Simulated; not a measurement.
# V2Bi2Cu2O8, a composed functional: a self-consistent calculation at fixed positions

Program: an electronic-structure code (development build), plane waves with its own PAW datasets. The cell is a known structure type with other elements put in, at an estimated volume. It was generated, and needn't be a real material.

## Input

Lengths are in Å, energies in eV and positions fractional. Keys for the starting density, mixing and convergence are left out.

```yaml
crystal:
  lattice:
    - [3.090388, 4.731118, 0.0]
    - [3.090388, -4.731118, 0.0]
    - [0.0, 0.0, -6.925752]
  atoms:
    - { symbol: V, position: [0.3608, 0.6392, 0.25] }
    - { symbol: V, position: [0.6392, 0.3608, 0.75] }
    - { symbol: Bi, position: [0.0, 0.0, 0.5] }
    - { symbol: Bi, position: [0.0, 0.0, 0.0] }
    - { symbol: Cu, position: [0.6874, 0.3126, 0.25] }
    - { symbol: Cu, position: [0.3126, 0.6874, 0.75] }
    - { symbol: O, position: [0.7133, 0.7639, 0.25] }
    - { symbol: O, position: [0.2867, 0.2361, 0.75] }
    - { symbol: O, position: [0.7639, 0.7133, 0.75] }
    - { symbol: O, position: [0.2361, 0.2867, 0.25] }
    - { symbol: O, position: [0.2533, 0.7467, 0.4577] }
    - { symbol: O, position: [0.7467, 0.2533, 0.9577] }
    - { symbol: O, position: [0.7467, 0.2533, 0.5423] }
    - { symbol: O, position: [0.2533, 0.7467, 0.0423] }
kpoints:
  mp_grid: { grid: [4, 4, 3], shift: [0.5, 0.5, 0.0] }
magnetization:
  spin_polarized: false
scf:
  occupations: { method: fermi_dirac }
  lower_state_search: "off"
hamiltonian:
  pseudopotentials: { kind: paw }
  xc: { exchange: r2scan, correlation: pbe }
basis:
  ecutwfc: 500
```

## Result

- Free energy: -48461.8620 eV per cell, -3461.5616 eV per atom (its zero depends on the PAW datasets)
- Energy extrapolated to zero smearing: -48461.7039 eV per cell
- Valence electrons: 142
- k-points at the start of the run: 12
- Spin: not polarised

Electrons near each atom are the smooth valence density's integral over a sphere (radii in Å: V 1.40, Bi 1.40, Cu 1.40, O 0.95). The spheres may overlap, only waves up to 11 Å⁻¹ are summed, and the values aren't ionic charges.

| Atom | Electrons |
|---|---|
| V 1 | 13.82 |
| V 2 | 13.82 |
| Bi 3 | 12.51 |
| Bi 4 | 12.51 |
| Cu 5 | 18.21 |
| Cu 6 | 18.21 |
| O 7 | 5.72 |
| O 8 | 5.72 |
| O 9 | 5.72 |
| O 10 | 5.72 |
| O 11 | 5.71 |
| O 12 | 5.71 |
| O 13 | 5.71 |
| O 14 | 5.71 |

Long-wave Fourier components of the smooth valence density, as its integral over the cell times exp(-iG·r), in electrons:

| h k l | d, Å | Re | Im |
|---|---|---|---|
| 1 0 0 | 5.175 | -5.88 | 0.00 |
| 0 1 0 | 5.175 | -5.88 | 0.00 |
| 1 -1 0 | 4.731 | -6.70 | 0.00 |
| 0 1 1 | 4.145 | -9.30 | 0.00 |
| 0 1 -1 | 4.145 | 9.30 | 0.00 |
| 1 0 1 | 4.145 | 9.30 | 0.00 |
| 1 0 -1 | 4.145 | -9.30 | 0.00 |
| 1 -1 1 | 3.907 | 2.75 | 0.00 |
| 1 -1 -1 | 3.907 | -2.75 | 0.00 |
| 0 0 2 | 3.463 | -33.7 | 0.00 |
| 1 1 0 | 3.090 | 62.4 | 0.00 |
| 0 1 2 | 2.878 | 37.2 | 0.00 |
| 0 1 -2 | 2.878 | 37.2 | 0.00 |
| 1 0 2 | 2.878 | 37.2 | 0.00 |

This state isn't known to be the ground state.
